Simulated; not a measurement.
# Nb6Pt2, PBE: a self-consistent calculation at fixed positions

Program: an electronic-structure code (development build), plane waves with its own PAW datasets. The cell matches entry 1538194 of the Crystallography Open Database, at 1.058 times its volume per atom.

## Input

Lengths are in Å, energies in eV and positions fractional. Keys for the starting density, mixing and convergence are left out.

```yaml
crystal:
  lattice:
    - [5.20634, 0.0, 0.0]
    - [0.0, 5.20634, 0.0]
    - [0.0, 0.0, 5.20634]
  atoms:
    - { symbol: Nb, position: [0.25, 0.0, 0.5] }
    - { symbol: Nb, position: [0.5, 0.75, 0.0] }
    - { symbol: Nb, position: [0.75, 0.0, 0.5] }
    - { symbol: Nb, position: [0.5, 0.25, 0.0] }
    - { symbol: Nb, position: [0.0, 0.5, 0.75] }
    - { symbol: Nb, position: [0.0, 0.5, 0.25] }
    - { symbol: Pt, position: [0.0, 0.0, 0.0] }
    - { symbol: Pt, position: [0.5, 0.5, 0.5] }
kpoints:
  mp_grid: { grid: [4, 4, 4], shift: [0.0, 0.0, 0.0] }
magnetization:
  spin_polarized: false
scf:
  occupations: { method: fermi_dirac, width: 0.1188 }
  lower_state_search: "off"
hamiltonian:
  pseudopotentials: { kind: paw }
  xc: pbe
basis:
  ecutwfc: 420
```

## Result

- Free energy: -52363.3199 eV per cell, -6545.4150 eV per atom (its zero depends on the PAW datasets)
- Energy extrapolated to zero smearing: -52363.1143 eV per cell
- Valence electrons: 114
- k-points at the start of the run: 10
- Spin: not polarised

Electrons near each atom are the smooth valence density's integral over a sphere (radii in Å: Nb 1.40, Pt 1.40). The spheres may overlap, only waves up to 11 Å⁻¹ are summed, and the values aren't ionic charges.

| Atom | Electrons |
|---|---|
| Nb 1 | 11.44 |
| Nb 2 | 11.44 |
| Nb 3 | 11.44 |
| Nb 4 | 11.44 |
| Nb 5 | 11.44 |
| Nb 6 | 11.44 |
| Pt 7 | 17.11 |
| Pt 8 | 17.11 |

Long-wave Fourier components of the smooth valence density, as its integral over the cell times exp(-iG·r), in electrons:

| h k l | d, Å | Re | Im |
|---|---|---|---|
| 0 1 1 | 3.681 | 8.90 | 0.00 |
| 0 1 -1 | 3.681 | 8.90 | 0.00 |
| 1 0 1 | 3.681 | 8.90 | 0.00 |
| 1 0 -1 | 3.681 | 8.90 | 0.00 |
| 1 1 0 | 3.681 | 8.90 | 0.00 |
| 1 -1 0 | 3.681 | 8.90 | 0.00 |
| 0 0 2 | 2.603 | 30.2 | 0.00 |
| 0 2 0 | 2.603 | 30.2 | 0.00 |
| 2 0 0 | 2.603 | 30.2 | 0.00 |
| 0 1 2 | 2.328 | 19.2 | 0.00 |
| 0 1 -2 | 2.328 | 19.2 | 0.00 |
| 0 2 1 | 2.328 | -19.2 | 0.00 |
| 0 2 -1 | 2.328 | -19.2 | 0.00 |
| 1 0 2 | 2.328 | -19.2 | 0.00 |

This state isn't known to be the ground state.
